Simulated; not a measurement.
# Sc6RhTe2, PBE: a self-consistent calculation at fixed positions

Program: an electronic-structure code (development build), plane waves with its own PAW datasets. The cell is a crystal's, with a point defect. It was generated, and needn't be a real material.

## Input

Lengths are in Å, energies in eV and positions fractional. Keys for the starting density, mixing and convergence are left out.

```yaml
crystal:
  lattice:
    - [3.703284, 6.598176, -0.006261]
    - [-3.760837, 6.631404, -0.06661]
    - [0.03001, -0.020921, 3.914898]
  atoms:
    - { symbol: Sc, position: [0.245145, 0.753644, 0.006988] }
    - { symbol: Sc, position: [0.76084, 0.009893, 0.997417] }
    - { symbol: Sc, position: [0.007105, 0.236108, 0.979668] }
    - { symbol: Rh, position: [0.615351, 0.380503, 0.502201] }
    - { symbol: Sc, position: [0.395972, 0.004436, 0.496142] }
    - { symbol: Sc, position: [0.001425, 0.603172, 0.499938] }
    - { symbol: Sc, position: [0.999607, 7.4e-05, 0.494862] }
    - { symbol: Te, position: [0.337712, 0.319692, 0.002546] }
    - { symbol: Te, position: [0.67042, 0.66897, 0.008478] }
kpoints:
  mp_grid: { grid: [3, 3, 5], shift: [0.0, 0.0, 0.5] }
magnetization:
  spin_polarized: false
scf:
  occupations: { method: fermi_dirac }
  lower_state_search: "off"
hamiltonian:
  pseudopotentials: { kind: paw }
  xc: pbe
basis:
  ecutwfc: 420
```

## Result

- Free energy: -33180.0403 eV per cell, -3686.6711 eV per atom (its zero depends on the PAW datasets)
- Energy extrapolated to zero smearing: -33179.8571 eV per cell
- Valence electrons: 115
- k-points at the start of the run: 23
- Spin: not polarised

Electrons near each atom are the smooth valence density's integral over a sphere (radii in Å: Sc 1.40, Rh 1.40, Te 1.40). The spheres may overlap, only waves up to 11 Å⁻¹ are summed, and the values aren't ionic charges.

| Atom | Electrons |
|---|---|
| Sc 1 | 9.67 |
| Sc 2 | 9.72 |
| Sc 3 | 9.70 |
| Rh 4 | 15.97 |
| Sc 5 | 9.56 |
| Sc 6 | 9.52 |
| Sc 7 | 10.06 |
| Te 8 | 14.28 |
| Te 9 | 14.24 |

Long-wave Fourier components of the smooth valence density, as its integral over the cell times exp(-iG·r), in electrons:

| h k l | d, Å | Re | Im |
|---|---|---|---|
| 1 1 0 | 6.614 | 5.83 | 0.49 |
| 0 1 0 | 6.524 | -1.74 | -5.98 |
| 1 0 0 | 6.476 | -3.37 | 4.21 |
| 0 0 1 | 3.914 | 9.78 | -0.29 |
| 1 2 0 | 3.811 | 10.7 | -5.44 |
| 2 1 0 | 3.782 | 9.33 | 6.15 |
| 1 -1 0 | 3.732 | 12.7 | -8.66 |
| 0 1 -1 | 3.385 | -3.11 | 3.34 |
| 1 1 -1 | 3.385 | -11.0 | -0.77 |
| 1 0 1 | 3.362 | -2.60 | -2.59 |
| 1 1 1 | 3.353 | -10.2 | -0.31 |
| 1 0 -1 | 3.338 | -2.10 | -4.58 |
| 0 1 1 | 3.329 | 0.18 | 3.34 |
| 2 2 0 | 3.307 | 7.14 | 1.65 |

This state isn't known to be the ground state.
